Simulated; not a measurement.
# N4P2Li2, PBE: a self-consistent calculation at fixed positions

Program: an electronic-structure code (development build), plane waves with its own PAW datasets. The cell matches entry 1540914 of the Crystallography Open Database, at 1.003 times its volume per atom.

## Input

Lengths are in Å, energies in eV and positions fractional. Keys for the starting density, mixing and convergence are left out.

```yaml
crystal:
  lattice:
    - [0.0, 4.580117, 0.0]
    - [4.580117, 0.0, 0.0]
    - [2.290058, 2.290058, -3.562981]
  atoms:
    - { symbol: "N", position: [0.375, 0.2949, 0.75] }
    - { symbol: "N", position: [0.7051, 0.125, 0.25] }
    - { symbol: "N", position: [0.875, 0.9551, 0.75] }
    - { symbol: "N", position: [0.0449, 0.625, 0.25] }
    - { symbol: P, position: [0.0, 0.0, 0.0] }
    - { symbol: P, position: [0.75, 0.25, 0.5] }
    - { symbol: Li, position: [0.5, 0.5, 0.0] }
    - { symbol: Li, position: [0.25, 0.75, 0.5] }
kpoints:
  mp_grid: { grid: [5, 5, 5], shift: [0.0, 0.0, 0.5] }
magnetization:
  spin_polarized: false
scf:
  occupations: { method: fermi_dirac }
  lower_state_search: "off"
hamiltonian:
  pseudopotentials: { kind: paw }
  xc: pbe
basis:
  ecutwfc: 420
```

## Result

- Free energy: -3463.0656 eV per cell, -432.8832 eV per atom (its zero depends on the PAW datasets)
- Energy extrapolated to zero smearing: -3463.0656 eV per cell
- Valence electrons: 36
- k-points at the start of the run: 18
- Spin: not polarised

Electrons near each atom are the smooth valence density's integral over a sphere (radii in Å: N 1.02, P 1.39, Li 1.40). The spheres may overlap, only waves up to 11 Å⁻¹ are summed, and the values aren't ionic charges.

| Atom | Electrons |
|---|---|
| N 1 | 5.34 |
| N 2 | 5.34 |
| N 3 | 5.34 |
| N 4 | 5.34 |
| P 5 | 7.64 |
| P 6 | 7.64 |
| Li 7 | 3.27 |
| Li 8 | 3.27 |

Long-wave Fourier components of the smooth valence density, as its integral over the cell times exp(-iG·r), in electrons:

| h k l | d, Å | Re | Im |
|---|---|---|---|
| 0 1 0 | 3.853 | 3.04 | -3.04 |
| 0 1 1 | 3.853 | 3.04 | 3.04 |
| 1 0 0 | 3.853 | 3.04 | 3.04 |
| 1 0 1 | 3.853 | 3.04 | -3.04 |
| 1 1 0 | 2.397 | 4.99 | 9.97 |
| 1 1 2 | 2.397 | 4.99 | -9.97 |
| 1 -1 1 | 2.397 | 4.99 | 9.97 |
| 1 -1 -1 | 2.397 | 4.99 | -9.97 |
| 0 2 1 | 2.290 | -3.48 | 0.00 |
| 2 0 1 | 2.290 | -3.48 | 0.00 |
| 0 1 2 | 2.109 | -2.73 | 2.73 |
| 0 1 -1 | 2.109 | -2.73 | -2.73 |
| 1 0 2 | 2.109 | -2.73 | -2.73 |
| 1 0 -1 | 2.109 | -2.73 | 2.73 |

This state isn't known to be the ground state.
